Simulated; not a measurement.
# F6Rb2Co, a composed functional: a self-consistent calculation at fixed positions

Program: an electronic-structure code (development build), plane waves with its own PAW datasets. The cell is strained, with displaced atoms. It was generated, and needn't be a real material.

## Input

Lengths are in Å, energies in eV and positions fractional. Keys for the starting density, mixing and convergence are left out.

```yaml
crystal:
  lattice:
    - [0.125419, 4.267386, 4.259965]
    - [4.188514, 0.057737, 4.327646]
    - [4.130474, 4.277027, 0.115777]
  atoms:
    - { symbol: F, position: [0.799693, 0.182444, 0.184801] }
    - { symbol: F, position: [0.201167, 0.7886, 0.171] }
    - { symbol: F, position: [0.233667, 0.781286, 0.755873] }
    - { symbol: F, position: [0.806733, 0.181341, 0.793734] }
    - { symbol: F, position: [0.161002, 0.196597, 0.809171] }
    - { symbol: F, position: [0.806505, 0.816174, 0.194139] }
    - { symbol: Rb, position: [0.280356, 0.241496, 0.206825] }
    - { symbol: Rb, position: [0.744622, 0.776482, 0.771796] }
    - { symbol: Co, position: [0.01719, 0.997407, 0.983413] }
kpoints:
  mp_grid: { grid: [4, 4, 4], shift: [0.5, 0.5, 0.0] }
magnetization:
  spin_polarized: false
scf:
  occupations: { method: fermi_dirac }
  lower_state_search: "off"
hamiltonian:
  pseudopotentials: { kind: paw }
  xc: { exchange: pbe, correlation: lda }
basis:
  ecutwfc: 420
```

## Result

- Free energy: -16679.6221 eV per cell, -1853.2913 eV per atom (its zero depends on the PAW datasets)
- Energy extrapolated to zero smearing: -16679.4949 eV per cell
- Valence electrons: 77
- k-points at the start of the run: 32
- Spin: not polarised

Electrons near each atom are the smooth valence density's integral over a sphere (radii in Å: F 0.96, Rb 1.40, Co 1.39). The spheres may overlap, only waves up to 11 Å⁻¹ are summed, and the values aren't ionic charges.

| Atom | Electrons |
|---|---|
| F 1 | 6.90 |
| F 2 | 6.91 |
| F 3 | 6.73 |
| F 4 | 6.81 |
| F 5 | 7.09 |
| F 6 | 6.85 |
| Rb 7 | 7.48 |
| Rb 8 | 7.47 |
| Co 9 | 23.03 |

Long-wave Fourier components of the smooth valence density, as its integral over the cell times exp(-iG·r), in electrons:

| h k l | d, Å | Re | Im |
|---|---|---|---|
| 1 1 1 | 4.954 | 26.7 | 2.52 |
| 0 1 0 | 4.865 | 28.8 | 0.92 |
| 0 0 1 | 4.774 | 29.1 | 2.72 |
| 1 0 0 | 4.757 | 25.4 | -1.19 |
| 1 0 1 | 4.243 | 17.9 | 1.43 |
| 1 1 0 | 4.233 | 19.0 | 0.76 |
| 0 1 1 | 4.093 | 17.2 | 0.28 |
| 2 1 1 | 3.013 | 16.6 | -3.68 |
| 1 2 1 | 3.009 | 15.1 | -0.41 |
| 0 1 -1 | 2.980 | 15.0 | -2.50 |
| 1 1 2 | 2.969 | 14.3 | -3.88 |
| 1 -1 0 | 2.923 | 12.9 | 2.92 |
| 1 0 -1 | 2.880 | 13.2 | -3.08 |
| 2 2 1 | 2.588 | 10.6 | -0.51 |

This state isn't known to be the ground state.
